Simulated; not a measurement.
# Sb2Au2Na4, a composed functional: a self-consistent calculation at fixed positions

Program: an electronic-structure code (development build), plane waves with its own PAW datasets. The cell is a known structure type with other elements put in, at an estimated volume, with no exact symmetry. It was generated, and needn't be a real material.

## Input

Lengths are in Å, energies in eV and positions fractional. Keys for the starting density, mixing and convergence are left out.

```yaml
crystal:
  lattice:
    - [4.71948478, 3.84650871, 0.02985887]
    - [4.67485902, -3.79174928, -0.015173]
    - [-0.00924444, -0.03478317, -5.90940437]
  atoms:
    - { symbol: Sb, position: [0.225618, 0.766529, 0.751131] }
    - { symbol: Sb, position: [0.822866, 0.209543, 0.23329] }
    - { symbol: Au, position: [0.488049, 0.479854, 0.961453] }
    - { symbol: Au, position: [0.492252, 0.505645, 0.467829] }
    - { symbol: Na, position: [0.646094, 0.872467, 0.792383] }
    - { symbol: Na, position: [0.372405, 0.011738, 0.200028] }
    - { symbol: Na, position: [0.01413, 0.631786, 0.208724] }
    - { symbol: Na, position: [0.981527, 0.295124, 0.764525] }
kpoints:
  mp_grid: { grid: [3, 3, 3], shift: [0.5, 0.5, 0.5] }
magnetization:
  spin_polarized: false
scf:
  occupations: { method: fermi_dirac }
  lower_state_search: "off"
hamiltonian:
  pseudopotentials: { kind: paw }
  xc:
    exchange: { pbe: { weight: 1.0, kappa: 0.918, mu: 0.2763 } }
    correlation: lda
basis:
  ecutwfc: 420
```

## Result

- Free energy: -45886.5045 eV per cell, -5735.8131 eV per atom (its zero depends on the PAW datasets)
- Energy extrapolated to zero smearing: -45886.5043 eV per cell
- Valence electrons: 104
- k-points at the start of the run: 14
- Spin: not polarised

Electrons near each atom are the smooth valence density's integral over a sphere (radii in Å: Sb 1.40, Au 1.40, Na 1.40). The spheres may overlap, only waves up to 11 Å⁻¹ are summed, and the values aren't ionic charges.

| Atom | Electrons |
|---|---|
| Sb 1 | 13.41 |
| Sb 2 | 13.22 |
| Au 3 | 18.00 |
| Au 4 | 17.88 |
| Na 5 | 8.32 |
| Na 6 | 8.23 |
| Na 7 | 8.27 |
| Na 8 | 8.25 |

Long-wave Fourier components of the smooth valence density, as the integral over the cell of the density times exp(-iG·r), in electrons:

| h k l | d, Å | Re | Im |
|---|---|---|---|
| 1 0 0 | 5.960 | -20.1 | -2.39 |
| 0 0 1 | 5.909 | 8.70 | 1.03 |
| 0 1 0 | 5.893 | -22.6 | 2.19 |
| 1 1 0 | 4.697 | 34.9 | -4.21 |
| 1 0 -1 | 4.220 | -8.60 | 3.49 |
| 0 1 1 | 4.188 | -12.0 | -2.86 |
| 1 0 1 | 4.173 | 9.50 | -2.64 |
| 0 1 -1 | 4.158 | 17.4 | 0.04 |
| 1 -1 0 | 3.819 | -2.27 | 8.17 |
| 1 1 -1 | 3.682 | -7.99 | -0.18 |
| 1 1 1 | 3.671 | 0.00 | 3.79 |
| 1 -1 -1 | 3.225 | 9.50 | -7.25 |
| 1 -1 1 | 3.190 | -16.6 | 4.40 |
| 2 0 0 | 2.980 | 20.5 | 7.87 |

This state isn't known to be the ground state.
